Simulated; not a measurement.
# Th, r2SCAN: a self-consistent calculation at fixed positions

Program: an electronic-structure code (development build), plane waves with its own PAW datasets. The cell is a known structure type with other elements put in, at an estimated volume. It was generated, and needn't be a real material.

## Input

Lengths are in Å, energies in eV and positions fractional. Keys for the starting density, mixing and convergence are left out.

```yaml
crystal:
  lattice:
    - [0.0, 2.637096, 2.637096]
    - [2.637096, 0.0, 2.637096]
    - [2.637096, 2.637096, 0.0]
  atoms:
    - { symbol: Th, position: [0.0, 0.0, 0.0] }
kpoints:
  mp_grid: { grid: [6, 6, 6], shift: [0.0, 0.0, 0.0] }
magnetization:
  spin_polarized: false
scf:
  occupations: { method: gaussian, width: 0.0711 }
  lower_state_search: "off"
hamiltonian:
  pseudopotentials: { kind: paw }
  xc: r2scan
basis:
  ecutwfc: 500
```

## Result

- Free energy: -13244.5356 eV per cell, -13244.5356 eV per atom (its zero depends on the PAW datasets)
- Energy extrapolated to zero smearing: -13244.5338 eV per cell
- Valence electrons: 12
- k-points at the start of the run: 16
- Spin: not polarised

Electrons near each atom are the smooth valence density's integral over a sphere (radii in Å: Th 1.40). The spheres may overlap, only waves up to 11 Å⁻¹ are summed, and the values aren't ionic charges.

| Atom | Electrons |
|---|---|
| Th 1 | 8.51 |

Long-wave Fourier components of the smooth valence density, as its integral over the cell times exp(-iG·r), in electrons:

| h k l | d, Å | Re | Im |
|---|---|---|---|
| 0 0 1 | 3.045 | 3.81 | 0.00 |
| 0 1 0 | 3.045 | 3.81 | 0.00 |
| 1 0 0 | 3.045 | 3.81 | 0.00 |
| 1 1 1 | 3.045 | 3.81 | 0.00 |
| 0 1 1 | 2.637 | 2.75 | 0.00 |
| 1 0 1 | 2.637 | 2.75 | 0.00 |
| 1 1 0 | 2.637 | 2.75 | 0.00 |
| 0 1 -1 | 1.865 | 0.72 | 0.00 |
| 1 0 -1 | 1.865 | 0.72 | 0.00 |
| 1 1 2 | 1.865 | 0.72 | 0.00 |
| 1 2 1 | 1.865 | 0.72 | 0.00 |
| 1 -1 0 | 1.865 | 0.72 | 0.00 |
| 2 1 1 | 1.865 | 0.72 | 0.00 |
| 0 1 2 | 1.590 | -0.03 | 0.00 |

This state isn't known to be the ground state.
